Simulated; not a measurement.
# OCa3, a composed functional: a self-consistent calculation at fixed positions

Program: an electronic-structure code (development build), plane waves with its own PAW datasets. The cell is a crystal's, with a point defect. It was generated, and needn't be a real material.

## Input

Lengths are in Å, energies in eV and positions fractional. Keys for the starting density, mixing and convergence are left out.

```yaml
crystal:
  lattice:
    - [4.829501, 0.01153, -0.033837]
    - [0.01153, 4.851181, -0.035848]
    - [-0.033837, -0.035848, 4.77777]
  atoms:
    - { symbol: O, position: [0.499881, 0.502853, 0.500862] }
    - { symbol: Ca, position: [0.994249, 0.500813, 0.507575] }
    - { symbol: Ca, position: [0.496298, 0.008737, 0.490775] }
    - { symbol: Ca, position: [0.513225, 0.495461, 0.991298] }
kpoints:
  mp_grid: { grid: [2, 2, 2], shift: [0, 0, 0] }
magnetization:
  spin_polarized: false
scf:
  occupations: { method: fermi_dirac }
hamiltonian:
  pseudopotentials: { kind: paw }
  xc:
    exchange: pbe
    correlation: pbe
    exx: { coeff: 0.41, omega: 0.156 }
basis:
  ecutwfc: 420
```

## Result

The hybrid ran on the mesh above. Its free energy and density were then corrected to a 4×4×4 mesh, by adding the change that a PBE run showed between the two meshes.

- Free energy: -6023.3990 eV per cell, -1505.8498 eV per atom (its zero depends on the PAW datasets)
- Valence electrons: 36
- k-points at the start of the run: 8
- Spin: not polarised

Electrons near each atom are the smooth valence density's integral over a sphere (radii in Å: O 0.95, Ca 1.40). The spheres may overlap, only waves up to 11 Å⁻¹ are summed, and the values aren't ionic charges.

| Atom | Electrons |
|---|---|
| O 1 | 5.72 |
| Ca 2 | 8.43 |
| Ca 3 | 8.43 |
| Ca 4 | 8.44 |

Long-wave Fourier components of the smooth valence density, as its integral over the cell times exp(-iG·r), in electrons:

| h k l | d, Å | Re | Im |
|---|---|---|---|
| 0 1 0 | 4.851 | -12.8 | -0.50 |
| 1 0 0 | 4.829 | -12.8 | 0.72 |
| 0 0 1 | 4.777 | -12.7 | 0.37 |
| 1 1 0 | 3.430 | -1.13 | -0.41 |
| 0 1 -1 | 3.429 | -1.10 | 1.05 |
| 1 0 -1 | 3.420 | -1.05 | 0.15 |
| 1 -1 0 | 3.414 | -1.12 | -1.31 |
| 0 1 1 | 3.379 | -1.07 | -0.95 |
| 1 0 1 | 3.373 | -1.02 | 0.69 |
| 1 1 -1 | 2.814 | 11.3 | -0.58 |
| 1 -1 1 | 2.779 | 11.2 | 0.33 |
| 1 -1 -1 | 2.777 | 11.1 | -0.40 |
| 1 1 1 | 2.760 | 11.2 | 0.16 |
| 0 2 0 | 2.425 | 17.8 | -0.42 |

This state isn't known to be the ground state.
